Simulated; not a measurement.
# Mn2O6Bi2, PBE: a self-consistent calculation at fixed positions

Program: an electronic-structure code (development build), plane waves with its own PAW datasets. The cell is a known structure type with other elements put in, at an estimated volume. It was generated, and needn't be a real material.

## Input

Lengths are in Å, energies in eV and positions fractional. Keys for the starting density, mixing and convergence are left out.

```yaml
crystal:
  lattice:
    - [3.98049827, 0.0, 0.0]
    - [0.0, 3.98049827, 0.0]
    - [0.0, 0.0, 7.96099653]
  atoms:
    - { symbol: Mn, position: [0.0, 0.0, 0.0], spin: 4.0 }
    - { symbol: Mn, position: [0.0, 0.0, 0.5], spin: 4.0 }
    - { symbol: O, position: [0.5, 0.0, 0.0] }
    - { symbol: O, position: [0.5, 0.0, 0.5] }
    - { symbol: O, position: [0.0, 0.5, 0.0] }
    - { symbol: O, position: [0.0, 0.5, 0.5] }
    - { symbol: O, position: [0.0, 0.0, 0.25] }
    - { symbol: O, position: [0.0, 0.0, 0.75] }
    - { symbol: Bi, position: [0.5, 0.5, 0.25] }
    - { symbol: Bi, position: [0.5, 0.5, 0.75] }
kpoints:
  mp_grid: { grid: [5, 5, 3], shift: [0.0, 0.0, 0.5] }
magnetization:
  spin_polarized: true
scf:
  occupations: { method: fermi_dirac, width: 0.0251 }
hamiltonian:
  pseudopotentials: { kind: paw }
  xc: pbe
basis:
  ecutwfc: 420
```

## Result

- Free energy: -35993.1362 eV per cell, -3599.3136 eV per atom (its zero depends on the PAW datasets)
- Energy extrapolated to zero smearing: -35993.1340 eV per cell
- Valence electrons: 96
- k-points at the start of the run: 12
- Spin: collinear
- Total spin moment of the cell: about 7.6 μB

Electrons near each atom are the smooth valence density's integral over a sphere (radii in Å: Mn 1.40, O 0.95, Bi 1.40). The spheres may overlap, only waves up to 11 Å⁻¹ are summed, and the values aren't ionic charges. The spin moments are the program's own, from other spheres that don't overlap.

| Atom | Electrons | Spin moment, μB |
|---|---|---|
| Mn 1 | 15.06 | 3.17 |
| Mn 2 | 15.06 | 3.17 |
| O 3 | 5.61 | 0.04 |
| O 4 | 5.61 | 0.04 |
| O 5 | 5.61 | 0.04 |
| O 6 | 5.61 | 0.04 |
| O 7 | 5.61 | 0.03 |
| O 8 | 5.61 | 0.03 |
| Bi 9 | 12.35 | 0.01 |
| Bi 10 | 12.35 | 0.01 |

Long-wave Fourier components of the smooth valence density, as the integral over the cell of the density times exp(-iG·r), in electrons:

| h k l | d, Å | Re | Im |
|---|---|---|---|
| 0 1 0 | 3.981 | 14.0 | 0.00 |
| 1 0 0 | 3.981 | 14.0 | 0.00 |
| 0 0 2 | 3.981 | 14.0 | 0.00 |
| 1 1 0 | 2.815 | 25.6 | 0.00 |
| 1 -1 0 | 2.815 | 25.6 | 0.00 |
| 0 1 2 | 2.815 | 25.6 | 0.00 |
| 0 1 -2 | 2.815 | 25.6 | 0.00 |
| 1 0 2 | 2.815 | 25.6 | 0.00 |
| 1 0 -2 | 2.815 | 25.6 | 0.00 |
| 1 1 2 | 2.298 | -15.6 | 0.00 |
| 1 1 -2 | 2.298 | -15.6 | 0.00 |
| 1 -1 2 | 2.298 | -15.6 | 0.00 |
| 1 -1 -2 | 2.298 | -15.6 | 0.00 |
| 0 2 0 | 1.990 | 41.6 | 0.00 |

This state isn't known to be the ground state.
